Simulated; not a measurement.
# Hg2Na, PBE: a self-consistent calculation at fixed positions

Program: an electronic-structure code (development build), plane waves with its own PAW datasets. The cell is disordered. It was generated, and needn't be a real material.

## Input

Lengths are in Å, energies in eV and positions fractional. Keys for the starting density, mixing and convergence are left out.

```yaml
crystal:
  lattice:
    - [4.253116, 0.459265, -0.074781]
    - [0.021565, 4.007173, -0.409043]
    - [0.828145, -0.42547, 4.28001]
  atoms:
    - { symbol: Hg, position: [0.679781, 0.94922, 0.658476] }
    - { symbol: Hg, position: [0.050775, 0.89838, 0.074533] }
    - { symbol: Na, position: [0.45197, 0.40073, 0.280959] }
kpoints:
  mp_grid: { grid: [4, 5, 4], shift: [0.0, 0.0, 0.0] }
magnetization:
  spin_polarized: false
scf:
  occupations: { method: cold, width: 0.0172 }
  lower_state_search: "off"
hamiltonian:
  pseudopotentials: { kind: paw }
  xc: pbe
basis:
  ecutwfc: 420
```

## Result

- Free energy: -29113.1198 eV per cell, -9704.3733 eV per atom (its zero depends on the PAW datasets)
- Energy extrapolated to zero smearing: -29113.1198 eV per cell
- Valence electrons: 49
- k-points at the start of the run: 42
- Spin: not polarised

Electrons near each atom are the smooth valence density's integral over a sphere (radii in Å: Hg 1.40, Na 1.40). The spheres may overlap, only waves up to 11 Å⁻¹ are summed, and the values aren't ionic charges.

| Atom | Electrons |
|---|---|
| Hg 1 | 18.69 |
| Hg 2 | 18.68 |
| Na 3 | 8.41 |

Long-wave Fourier components of the smooth valence density, as its integral over the cell times exp(-iG·r), in electrons:

| h k l | d, Å | Re | Im |
|---|---|---|---|
| 0 0 1 | 4.220 | 3.97 | -1.30 |
| 1 0 0 | 4.175 | 0.96 | 6.90 |
| 0 1 0 | 3.906 | 20.3 | 9.34 |
| 1 0 1 | 3.293 | 1.67 | -14.1 |
| 0 1 -1 | 3.239 | 7.52 | -5.63 |
| 1 1 0 | 3.093 | 7.36 | 18.6 |
| 1 0 -1 | 2.724 | 25.7 | -5.43 |
| 1 -1 0 | 2.660 | 11.0 | -0.03 |
| 0 1 1 | 2.599 | -0.33 | 14.3 |
| 1 -1 1 | 2.584 | -9.81 | -23.1 |
| 1 1 -1 | 2.535 | 12.4 | 12.2 |
| 1 1 1 | 2.456 | 11.8 | -16.0 |
| 0 0 2 | 2.110 | -3.58 | -12.3 |
| 2 0 0 | 2.088 | 5.92 | -8.20 |

This state isn't known to be the ground state.
